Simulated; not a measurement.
# Hf4Ge8, r2SCAN: a self-consistent calculation at fixed positions

Program: an electronic-structure code (development build), plane waves with its own PAW datasets. The cell is strained, with displaced atoms. It was generated, and needn't be a real material.

## Input

Lengths are in Å, energies in eV and positions fractional. Keys for the starting density, mixing and convergence are left out.

```yaml
crystal:
  lattice:
    - [3.721328, -0.055718, 0.057185]
    - [1.970219, -7.353416, 0.025049]
    - [-0.113303, -0.003571, -7.178448]
  atoms:
    - { symbol: Hf, position: [0.116823, 0.779218, 0.372872] }
    - { symbol: Hf, position: [0.075203, 0.785693, 0.881744] }
    - { symbol: Hf, position: [0.868886, 0.22289, 0.135426] }
    - { symbol: Hf, position: [0.918733, 0.200562, 0.621494] }
    - { symbol: Ge, position: [0.755765, 0.500073, 0.398141] }
    - { symbol: Ge, position: [0.768296, 0.490284, 0.877235] }
    - { symbol: Ge, position: [0.228801, 0.508558, 0.133281] }
    - { symbol: Ge, position: [0.224624, 0.479612, 0.637274] }
    - { symbol: Ge, position: [0.451976, 0.115002, 0.385423] }
    - { symbol: Ge, position: [0.447469, 0.104237, 0.872607] }
    - { symbol: Ge, position: [0.560127, 0.895475, 0.128681] }
    - { symbol: Ge, position: [0.593745, 0.870282, 0.625503] }
kpoints:
  mp_grid: { grid: [5, 3, 3], shift: [0.5, 0.0, 0.0] }
magnetization:
  spin_polarized: false
scf:
  occupations: { method: gaussian, width: 0.0199 }
  lower_state_search: "off"
hamiltonian:
  pseudopotentials: { kind: paw }
  xc: r2scan
basis:
  ecutwfc: 500
```

## Result

- Free energy: -97359.4238 eV per cell, -8113.2853 eV per atom (its zero depends on the PAW datasets)
- Energy extrapolated to zero smearing: -97359.4233 eV per cell
- Valence electrons: 216
- k-points at the start of the run: 23
- Spin: not polarised

Electrons near each atom are the smooth valence density's integral over a sphere (radii in Å: Hf 1.40, Ge 1.40). The spheres may overlap, only waves up to 11 Å⁻¹ are summed, and the values aren't ionic charges.

| Atom | Electrons |
|---|---|
| Hf 1 | 24.23 |
| Hf 2 | 24.19 |
| Hf 3 | 24.16 |
| Hf 4 | 24.29 |
| Ge 5 | 13.37 |
| Ge 6 | 13.33 |
| Ge 7 | 13.35 |
| Ge 8 | 13.42 |
| Ge 9 | 13.51 |
| Ge 10 | 13.45 |
| Ge 11 | 13.48 |
| Ge 12 | 13.50 |

Long-wave Fourier components of the smooth valence density, as the integral over the cell of the density times exp(-iG·r), in electrons:

| h k l | d, Å | Re | Im |
|---|---|---|---|
| 0 1 0 | 7.323 | 8.50 | -0.38 |
| 0 0 1 | 7.176 | -2.34 | -0.34 |
| 0 1 1 | 5.130 | 0.21 | 3.14 |
| 0 1 -1 | 5.121 | -0.69 | 1.40 |
| 0 2 0 | 3.662 | -21.8 | 0.52 |
| 1 1 0 | 3.630 | 13.0 | 4.90 |
| 0 0 2 | 3.588 | 0.56 | -0.24 |
| 1 0 0 | 3.579 | 27.4 | 5.29 |
| 1 1 -1 | 3.279 | -0.08 | 12.5 |
| 0 2 1 | 3.264 | 0.52 | 7.27 |
| 0 2 -1 | 3.259 | 2.90 | 0.42 |
| 1 0 -1 | 3.242 | 0.58 | -1.86 |
| 0 1 2 | 3.224 | -44.6 | 1.21 |
| 0 1 -2 | 3.220 | 44.3 | 2.17 |

This state isn't known to be the ground state.
